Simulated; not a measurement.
# CoLaO3, r2SCAN with spin-orbit coupling: a self-consistent calculation at fixed positions

Program: an electronic-structure code (development build), plane waves with its own PAW datasets. The cell is a known structure type with other elements put in, then strained and with its atoms displaced. It was generated, and needn't be a real material.

## Input

Lengths are in Å, energies in eV and positions fractional. Keys for the starting density, mixing and convergence are left out.

```yaml
crystal:
  lattice:
    - [3.768284, -0.025464, 0.067428]
    - [-0.025464, 3.866607, 0.00249]
    - [0.07014, 0.00259, 3.90879]
  atoms:
    - { symbol: Co, position: [0.968024, 0.97193, 0.005776], spin: 3, spin_axis: [0.99982, -0.00676, 0.01789] }
    - { symbol: La, position: [0.476366, 0.483713, 0.48514] }
    - { symbol: O, position: [0.019411, 0.982737, 0.508673] }
    - { symbol: O, position: [0.497764, 0.998213, 0.006057] }
    - { symbol: O, position: [0.975821, 0.49098, 0.005293] }
kpoints:
  mp_grid: { grid: [5, 5, 5], shift: [0.0, 0.5, 0.0] }
magnetization:
  noncollinear: true
  spin_orbit: true
scf:
  occupations: { method: gaussian, width: 0.2374 }
hamiltonian:
  pseudopotentials: { kind: paw_fr }
  xc: r2scan
basis:
  ecutwfc: 500
```

## Result

- Free energy: -13090.9885 eV per cell, -2618.1977 eV per atom (its zero depends on the PAW datasets)
- Energy extrapolated to zero smearing: -13090.9683 eV per cell
- Valence electrons: 46
- k-points at the start of the run: 125
- Spin: spinor wavefunctions
- Total spin moment of the cell: about (1.4, 0.0, 0.0) μB

Electrons near each atom are the smooth valence density's integral over a sphere (radii in Å: Co 1.39, La 1.40, O 0.95). The spheres may overlap, only waves up to 11 Å⁻¹ are summed, and the values aren't ionic charges. The spin moments are the program's own, under a smooth weight round each atom that overlaps its neighbours', so an atom can show some of a neighbour's spin and they needn't add up to the total.

| Atom | Electrons | Spin moment (x, y, z), μB |
|---|---|---|
| Co 1 | 17.84 | 1.32, -0.01, 0.02 |
| La 2 | 8.08 | 0.00, 0.00, 0.00 |
| O 3 | 5.72 | 0.02, 0.00, 0.00 |
| O 4 | 5.77 | 0.18, 0.00, 0.00 |
| O 5 | 5.74 | 0.15, 0.00, 0.00 |

Long-wave Fourier components of the smooth valence density, as the integral over the cell of the density times exp(-iG·r), in electrons:

| h k l | d, Å | Re | Im |
|---|---|---|---|
| 0 0 1 | 3.907 | 13.2 | -1.14 |
| 0 1 0 | 3.866 | 13.0 | 2.17 |
| 1 0 0 | 3.766 | 13.0 | 1.99 |
| 1 0 1 | 2.761 | 10.8 | 4.17 |
| 0 1 1 | 2.750 | 10.8 | 1.88 |
| 0 1 -1 | 2.746 | 10.8 | 1.67 |
| 1 -1 0 | 2.716 | 10.8 | -0.94 |
| 1 1 0 | 2.680 | 9.91 | 4.11 |
| 1 0 -1 | 2.664 | 10.3 | 3.77 |
| 1 -1 1 | 2.256 | -2.09 | 0.49 |
| 1 1 1 | 2.238 | -2.60 | 2.50 |
| 1 -1 -1 | 2.205 | -1.94 | 0.75 |
| 1 1 -1 | 2.183 | -2.64 | 2.68 |
| 0 0 2 | 1.954 | 19.2 | -1.18 |

A later search on this cell and these settings reached a state 11 meV per atom lower, so the state above isn't the ground state.
